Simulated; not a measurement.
# Na4Cl8Ag2, r2SCAN: a self-consistent calculation at fixed positions

Program: an electronic-structure code (development build), plane waves with its own PAW datasets. The cell is a known structure type with other elements put in, then strained and with its atoms displaced. It was generated, and needn't be a real material.

## Input

Lengths are in Å, energies in eV and positions fractional. Keys for the starting density, mixing and convergence are left out.

```yaml
crystal:
  lattice:
    - [4.102493, 0.016391, 0.039579]
    - [0.048211, 11.472515, 0.04848]
    - [-0.241857, 0.027847, 7.036755]
  atoms:
    - { symbol: Na, position: [0.517554, 0.171118, 0.39697] }
    - { symbol: Na, position: [0.475134, 0.681538, 0.121487] }
    - { symbol: Na, position: [0.496789, 0.826528, 0.602977] }
    - { symbol: Na, position: [0.533273, 0.30826, 0.897837] }
    - { symbol: Cl, position: [0.023737, 0.18856, 0.125241] }
    - { symbol: Cl, position: [0.961297, 0.686646, 0.382921] }
    - { symbol: Cl, position: [0.971469, 0.799604, 0.869091] }
    - { symbol: Cl, position: [0.969433, 0.312637, 0.597691] }
    - { symbol: Ag, position: [0.018659, 0.998851, 0.986512] }
    - { symbol: Ag, position: [0.012297, 0.503261, 0.493976] }
    - { symbol: Cl, position: [0.471698, 0.952442, 0.252842] }
    - { symbol: Cl, position: [0.589414, 0.433978, 0.250737] }
    - { symbol: Cl, position: [0.548403, 0.050966, 0.768083] }
    - { symbol: Cl, position: [0.452671, 0.538636, 0.74435] }
kpoints:
  mp_grid: { grid: [5, 2, 3], shift: [0.0, 0.5, 0.5] }
magnetization:
  spin_polarized: false
scf:
  occupations: { method: fermi_dirac }
  lower_state_search: "off"
hamiltonian:
  pseudopotentials: { kind: paw }
  xc: r2scan
basis:
  ecutwfc: 500
```

## Result

- Free energy: -29849.6113 eV per cell, -2132.1151 eV per atom (its zero depends on the PAW datasets)
- Energy extrapolated to zero smearing: -29849.4890 eV per cell
- Valence electrons: 130
- k-points at the start of the run: 15
- Spin: not polarised

Electrons near each atom are the smooth valence density's integral over a sphere (radii in Å: Na 1.40, Cl 1.28, Ag 1.40). The spheres may overlap, only waves up to 11 Å⁻¹ are summed, and the values aren't ionic charges.

| Atom | Electrons |
|---|---|
| Na 1 | 8.22 |
| Na 2 | 8.18 |
| Na 3 | 8.21 |
| Na 4 | 8.19 |
| Cl 5 | 6.26 |
| Cl 6 | 6.32 |
| Cl 7 | 6.24 |
| Cl 8 | 6.28 |
| Ag 9 | 17.98 |
| Ag 10 | 18.13 |
| Cl 11 | 6.21 |
| Cl 12 | 6.19 |
| Cl 13 | 6.23 |
| Cl 14 | 6.19 |

Long-wave Fourier components of the smooth valence density, as its integral over the cell times exp(-iG·r), in electrons:

| h k l | d, Å | Re | Im |
|---|---|---|---|
| 0 1 0 | 11.472 | 0.98 | -0.73 |
| 0 0 1 | 7.039 | -1.32 | -0.45 |
| 0 1 1 | 6.021 | 29.6 | 1.24 |
| 0 1 -1 | 5.978 | 30.5 | -3.01 |
| 0 2 0 | 5.736 | 14.9 | -0.57 |
| 0 2 1 | 4.465 | -12.5 | 1.20 |
| 0 2 -1 | 4.429 | 10.7 | -1.64 |
| 1 0 0 | 4.101 | 1.35 | 2.20 |
| 1 1 0 | 3.872 | 1.34 | -0.47 |
| 1 -1 0 | 3.852 | -6.01 | -2.57 |
| 0 3 0 | 3.824 | 0.26 | -0.11 |
| 1 0 -1 | 3.582 | 0.03 | -2.58 |
| 0 0 2 | 3.519 | 18.0 | 4.22 |
| 1 0 1 | 3.506 | -0.49 | -1.10 |

This state isn't known to be the ground state.
